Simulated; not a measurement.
# OF2, a composed functional: a self-consistent calculation at fixed positions

Program: an electronic-structure code (development build), plane waves with its own PAW datasets. The system is an isolated atom, molecule or cluster in a periodic box.

## Input

Lengths are in Å, energies in eV and positions fractional. Keys for the starting density, mixing and convergence are left out.

```yaml
crystal:
  lattice:
    - [9.198334, 0.0, 0.0]
    - [0.0, 9.461166, 0.0]
    - [0.0, 0.0, 9.092214]
  atoms:
    - { symbol: O, position: [0.536072719, 0.512792852, 0.556565756] }
    - { symbol: F, position: [0.438318422, 0.426141872, 0.525995302] }
    - { symbol: F, position: [0.561681578, 0.573858128, 0.443434244] }
kpoints:
  mp_grid: { grid: [1, 1, 1], shift: [0.0, 0.0, 0.0] }
magnetization:
  spin_polarized: false
scf:
  occupations: { method: fermi_dirac, width: 0.0284 }
  lower_state_search: "off"
hamiltonian:
  pseudopotentials: { kind: paw }
  xc:
    exchange: { pbe: { weight: 1.0, kappa: 0.506, mu: 0.2279 } }
    correlation: pbesol
basis:
  ecutwfc: 420
```

## Result

- Free energy: -2174.1408 eV per cell, -724.7136 eV per atom (its zero depends on the PAW datasets)
- Energy extrapolated to zero smearing: -2174.1408 eV per cell
- Valence electrons: 20
- k-points at the start of the run: 1
- Spin: not polarised

Electrons near each atom are the smooth valence density's integral over a sphere (radii in Å: O 0.95, F 0.96). The spheres may overlap, only waves up to 11 Å⁻¹ are summed, and the values aren't ionic charges.

| Atom | Electrons |
|---|---|
| O 1 | 6.60 |
| F 2 | 7.02 |
| F 3 | 7.14 |

Long-wave Fourier components of the smooth valence density, as its integral over the cell times exp(-iG·r), in electrons:

| h k l | d, Å | Re | Im |
|---|---|---|---|
| 0 1 0 | 9.461 | -17.9 | 0.45 |
| 1 0 0 | 9.198 | -18.1 | 1.28 |
| 0 0 1 | 9.092 | -18.4 | 0.76 |
| 1 1 0 | 6.595 | 13.9 | -1.66 |
| 1 -1 0 | 6.595 | 18.6 | -0.81 |
| 0 1 1 | 6.556 | 17.8 | -1.10 |
| 0 1 -1 | 6.556 | 15.1 | 0.58 |
| 1 0 1 | 6.466 | 17.5 | -1.78 |
| 1 0 -1 | 6.466 | 15.9 | -0.28 |
| 1 1 1 | 5.339 | -14.7 | 2.25 |
| 1 1 -1 | 5.339 | -10.9 | 0.25 |
| 1 -1 1 | 5.339 | -16.6 | 1.41 |
| 1 -1 -1 | 5.339 | -17.6 | 0.09 |
| 0 2 0 | 4.731 | 12.5 | -0.81 |

This state isn't known to be the ground state.
